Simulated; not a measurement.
# Sr2Ir4, PBE with spin-orbit coupling: a self-consistent calculation at fixed positions

Program: an electronic-structure code (development build), plane waves with its own PAW datasets. The cell is strained, with displaced atoms. It was generated, and needn't be a real material.

## Input

Lengths are in Å, energies in eV and positions fractional. Keys for the starting density, mixing and convergence are left out.

```yaml
crystal:
  lattice:
    - [0.04555, 3.782941, 3.892809]
    - [3.910856, -0.003315, 3.941674]
    - [3.916529, 3.837478, -0.008988]
  atoms:
    - { symbol: Sr, position: [0.021378, 9.8e-05, 0.976237] }
    - { symbol: Sr, position: [0.27782, 0.191465, 0.279262] }
    - { symbol: Ir, position: [0.588372, 0.639958, 0.66714], spin: 1, spin_axis: [0.71428, 0.69986, -0.00164] }
    - { symbol: Ir, position: [0.128674, 0.650917, 0.561617], spin: 1, spin_axis: [0.71428, 0.69986, -0.00164] }
    - { symbol: Ir, position: [0.578205, 0.659951, 0.086514], spin: 1, spin_axis: [0.71428, 0.69986, -0.00164] }
    - { symbol: Ir, position: [0.583307, 0.195636, 0.607506], spin: 1, spin_axis: [0.71428, 0.69986, -0.00164] }
kpoints:
  mp_grid: { grid: [4, 4, 4], shift: [0.5, 0.5, 0.0] }
magnetization:
  noncollinear: true
  spin_orbit: true
scf:
  occupations: { method: cold, width: 0.0108 }
hamiltonian:
  pseudopotentials: { kind: paw_fr }
  xc: pbe
basis:
  ecutwfc: 420
```

## Result

- Free energy: -54958.4261 eV per cell, -9159.7377 eV per atom (its zero depends on the PAW datasets)
- Energy extrapolated to zero smearing: -54958.4261 eV per cell
- Valence electrons: 88
- k-points at the start of the run: 64
- Spin: spinor wavefunctions, with every site's spin moment under 0.01 μB

Electrons near each atom are the smooth valence density's integral over a sphere (radii in Å: Sr 1.40, Ir 1.40). The spheres may overlap, only waves up to 11 Å⁻¹ are summed, and the values aren't ionic charges.

| Atom | Electrons |
|---|---|
| Sr 1 | 8.29 |
| Sr 2 | 8.29 |
| Ir 3 | 16.15 |
| Ir 4 | 16.07 |
| Ir 5 | 16.18 |
| Ir 6 | 16.02 |

Long-wave Fourier components of the smooth valence density, as its integral over the cell times exp(-iG·r), in electrons:

| h k l | d, Å | Re | Im |
|---|---|---|---|
| 0 0 1 | 4.501 | -12.4 | 12.2 |
| 0 1 0 | 4.490 | -9.54 | 13.3 |
| 1 1 1 | 4.486 | -5.97 | -16.6 |
| 1 0 0 | 4.416 | -19.6 | 2.63 |
| 1 1 0 | 3.921 | 7.16 | -2.28 |
| 0 1 1 | 3.890 | 2.35 | 0.25 |
| 1 0 1 | 3.811 | -6.24 | 0.46 |
| 1 2 1 | 2.776 | 9.30 | 9.55 |
| 0 1 -1 | 2.754 | 8.29 | 7.16 |
| 1 0 -1 | 2.748 | 7.58 | 7.84 |
| 1 1 2 | 2.741 | 8.37 | 4.13 |
| 2 1 1 | 2.713 | 6.27 | 3.10 |
| 1 -1 0 | 2.704 | 7.86 | -2.49 |
| 1 2 0 | 2.370 | 13.3 | 10.3 |

This state isn't known to be the ground state.
